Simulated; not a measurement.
# Pd3RhAu4I4, PBE: a self-consistent calculation at fixed positions

Program: an electronic-structure code (development build), plane waves with its own PAW datasets. The cell is a crystal's, with a point defect. It was generated, and needn't be a real material.

## Input

Lengths are in Å, energies in eV and positions fractional. Keys for the starting density, mixing and convergence are left out.

```yaml
crystal:
  lattice:
    - [6.962423, -0.039596, 0.066211]
    - [-0.041281, 7.37304, 0.030416]
    - [-1.871283, 0.038786, 6.502412]
  atoms:
    - { symbol: Pd, position: [0.679549, 0.131587, 0.986419] }
    - { symbol: Pd, position: [0.347718, 0.62506, 0.512251] }
    - { symbol: Rh, position: [0.324309, 0.862481, 0.009908] }
    - { symbol: Pd, position: [0.675017, 0.368789, 0.497004] }
    - { symbol: Au, position: [0.456806, 0.146038, 0.244212] }
    - { symbol: Au, position: [0.547561, 0.638073, 0.261325] }
    - { symbol: Au, position: [0.533222, 0.866847, 0.763673] }
    - { symbol: Au, position: [0.468706, 0.366972, 0.725443] }
    - { symbol: I, position: [0.181696, 0.08532, 0.403601] }
    - { symbol: I, position: [0.813916, 0.59531, 0.110126] }
    - { symbol: I, position: [0.829787, 0.90625, 0.603394] }
    - { symbol: I, position: [0.176174, 0.414272, 0.897541] }
kpoints:
  mp_grid: { grid: [3, 3, 3], shift: [0.5, 0.5, 0.0] }
magnetization:
  spin_polarized: false
scf:
  occupations: { method: fermi_dirac }
  lower_state_search: "off"
hamiltonian:
  pseudopotentials: { kind: paw }
  xc: pbe
basis:
  ecutwfc: 420
```

## Result

- Free energy: -109962.5348 eV per cell, -9163.5446 eV per atom (its zero depends on the PAW datasets)
- Energy extrapolated to zero smearing: -109962.3846 eV per cell
- Valence electrons: 215
- k-points at the start of the run: 14
- Spin: not polarised

Electrons near each atom are the smooth valence density's integral over a sphere (radii in Å: Pd 1.40, Rh 1.40, Au 1.40, I 1.40). The spheres may overlap, only waves up to 11 Å⁻¹ are summed, and the values aren't ionic charges.

| Atom | Electrons |
|---|---|
| Pd 1 | 17.14 |
| Pd 2 | 17.33 |
| Rh 3 | 16.00 |
| Pd 4 | 17.31 |
| Au 5 | 17.95 |
| Au 6 | 18.13 |
| Au 7 | 17.99 |
| Au 8 | 18.07 |
| I 9 | 15.09 |
| I 10 | 15.17 |
| I 11 | 15.06 |
| I 12 | 15.04 |

Long-wave Fourier components of the smooth valence density, as its integral over the cell times exp(-iG·r), in electrons:

| h k l | d, Å | Re | Im |
|---|---|---|---|
| 0 1 0 | 7.372 | -2.22 | 0.12 |
| 1 0 0 | 6.709 | -71.0 | 2.85 |
| 0 0 1 | 6.520 | -3.51 | 1.18 |
| 1 0 -1 | 5.462 | 2.99 | 0.85 |
| 1 -1 0 | 4.983 | 3.29 | -1.27 |
| 1 1 0 | 4.941 | 3.78 | -1.22 |
| 0 1 1 | 4.905 | 7.60 | 2.21 |
| 0 1 -1 | 4.863 | 6.57 | 0.88 |
| 1 -1 -1 | 4.419 | -2.69 | 6.98 |
| 1 1 -1 | 4.359 | -1.17 | -1.55 |
| 1 0 1 | 4.154 | 3.62 | 0.57 |
| 0 2 0 | 3.686 | 7.39 | -0.67 |
| 1 1 1 | 3.619 | -63.4 | 4.23 |
| 1 -1 1 | 3.619 | -66.3 | 0.47 |

This state isn't known to be the ground state.
